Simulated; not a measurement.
# Ga4Cu2Y2, PBE: a self-consistent calculation at fixed positions

Program: an electronic-structure code (development build), plane waves with its own PAW datasets. The cell is a known structure type with other elements put in, at an estimated volume. It was generated, and needn't be a real material.

## Input

Lengths are in Å, energies in eV and positions fractional. Keys for the starting density, mixing and convergence are left out.

```yaml
crystal:
  lattice:
    - [2.674985, 2.703863, 0.0]
    - [2.674985, -2.703863, 0.0]
    - [0.0, 0.0, -9.803646]
  atoms:
    - { symbol: Ga, position: [0.25, 0.25, 0.0] }
    - { symbol: Ga, position: [0.75, 0.75, 0.0] }
    - { symbol: Cu, position: [0.25, 0.25, 0.5] }
    - { symbol: Cu, position: [0.75, 0.75, 0.5] }
    - { symbol: "Y", position: [0.25, 0.75, 0.76584] }
    - { symbol: "Y", position: [0.75, 0.25, 0.23416] }
    - { symbol: Ga, position: [0.25, 0.75, 0.3414] }
    - { symbol: Ga, position: [0.75, 0.25, 0.6586] }
kpoints:
  mp_grid: { grid: [5, 5, 2], shift: [0.5, 0.5, 0.5] }
magnetization:
  spin_polarized: false
scf:
  occupations: { method: fermi_dirac, width: 0.0202 }
  lower_state_search: "off"
hamiltonian:
  pseudopotentials: { kind: paw }
  xc: pbe
basis:
  ecutwfc: 420
```

## Result

- Free energy: -36081.6401 eV per cell, -4510.2050 eV per atom (its zero depends on the PAW datasets)
- Energy extrapolated to zero smearing: -36081.6333 eV per cell
- Valence electrons: 112
- k-points at the start of the run: 9
- Spin: not polarised

Electrons near each atom are the smooth valence density's integral over a sphere (radii in Å: Ga 1.40, Cu 1.40, Y 1.40). The spheres may overlap, only waves up to 11 Å⁻¹ are summed, and the values aren't ionic charges.

| Atom | Electrons |
|---|---|
| Ga 1 | 12.15 |
| Ga 2 | 12.15 |
| Cu 3 | 18.78 |
| Cu 4 | 18.78 |
| Y 5 | 8.98 |
| Y 6 | 8.98 |
| Ga 7 | 12.34 |
| Ga 8 | 12.34 |

Long-wave Fourier components of the smooth valence density, as its integral over the cell times exp(-iG·r), in electrons:

| h k l | d, Å | Re | Im |
|---|---|---|---|
| 0 0 1 | 9.804 | -23.5 | 0.00 |
| 0 0 2 | 4.902 | 31.5 | 0.00 |
| 0 1 1 | 3.546 | 4.21 | 0.00 |
| 0 1 -1 | 3.546 | -4.21 | 0.00 |
| 1 0 1 | 3.546 | -4.21 | 0.00 |
| 1 0 -1 | 3.546 | 4.21 | 0.00 |
| 0 0 3 | 3.268 | 4.28 | 0.00 |
| 0 1 2 | 3.005 | -18.6 | 0.00 |
| 0 1 -2 | 3.005 | 18.6 | 0.00 |
| 1 0 2 | 3.005 | 18.6 | 0.00 |
| 1 0 -2 | 3.005 | -18.6 | 0.00 |
| 1 -1 0 | 2.704 | 18.5 | 0.00 |
| 1 1 0 | 2.675 | -18.4 | 0.00 |
| 1 -1 1 | 2.607 | -2.27 | 0.00 |

This state isn't known to be the ground state.
